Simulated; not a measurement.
# ZrZn3, r2SCAN: a self-consistent calculation at fixed positions

Program: an electronic-structure code (development build), plane waves with its own PAW datasets. The cell is a known structure type with other elements put in, at an estimated volume, with no exact symmetry. It was generated, and needn't be a real material.

## Input

Lengths are in Å, energies in eV and positions fractional. Keys for the starting density, mixing and convergence are left out.

```yaml
crystal:
  lattice:
    - [-0.05575745, 3.15728376, 3.13280172]
    - [3.13432015, 0.00950754, 3.06753673]
    - [3.16814839, 3.12584602, -0.02431971]
  atoms:
    - { symbol: Zr, position: [0.938457, 0.9617, 0.012186] }
    - { symbol: Zn, position: [0.484658, 0.531304, 0.441662] }
    - { symbol: Zn, position: [0.267138, 0.199205, 0.232902] }
    - { symbol: Zn, position: [0.752423, 0.724423, 0.729207] }
kpoints:
  mp_grid: { grid: [5, 5, 5], shift: [0.0, 0.5, 0.5] }
magnetization:
  spin_polarized: false
scf:
  occupations: { method: fermi_dirac }
  lower_state_search: "off"
hamiltonian:
  pseudopotentials: { kind: paw }
  xc: r2scan
basis:
  ecutwfc: 500
```

## Result

- Free energy: -14172.1407 eV per cell, -3543.0352 eV per atom (its zero depends on the PAW datasets)
- Energy extrapolated to zero smearing: -14172.1267 eV per cell
- Valence electrons: 48
- k-points at the start of the run: 63
- Spin: not polarised

Electrons near each atom are the smooth valence density's integral over a sphere (radii in Å: Zr 1.40, Zn 1.40). The spheres may overlap, only waves up to 11 Å⁻¹ are summed, and the values aren't ionic charges.

| Atom | Electrons |
|---|---|
| Zr 1 | 10.21 |
| Zn 2 | 11.47 |
| Zn 3 | 11.67 |
| Zn 4 | 11.65 |

Long-wave Fourier components of the smooth valence density, as its integral over the cell times exp(-iG·r), in electrons:

| h k l | d, Å | Re | Im |
|---|---|---|---|
| 1 0 0 | 3.687 | -3.44 | 1.96 |
| 0 0 1 | 3.638 | -1.71 | -3.96 |
| 1 1 1 | 3.602 | -3.26 | 1.22 |
| 0 1 0 | 3.586 | -0.75 | 3.87 |
| 0 1 1 | 3.178 | -1.49 | -3.65 |
| 1 0 1 | 3.137 | -3.63 | 4.80 |
| 1 1 0 | 3.111 | -3.48 | -0.27 |
| 1 0 -1 | 2.256 | 24.0 | -2.68 |
| 1 -1 0 | 2.240 | 23.6 | -1.53 |
| 1 1 2 | 2.225 | 21.6 | 11.4 |
| 2 1 1 | 2.223 | 22.1 | 8.69 |
| 0 1 -1 | 2.195 | 22.8 | -0.87 |
| 1 2 1 | 2.192 | 21.1 | 10.0 |
| 1 -1 -1 | 1.932 | -1.98 | 0.49 |

This state isn't known to be the ground state.
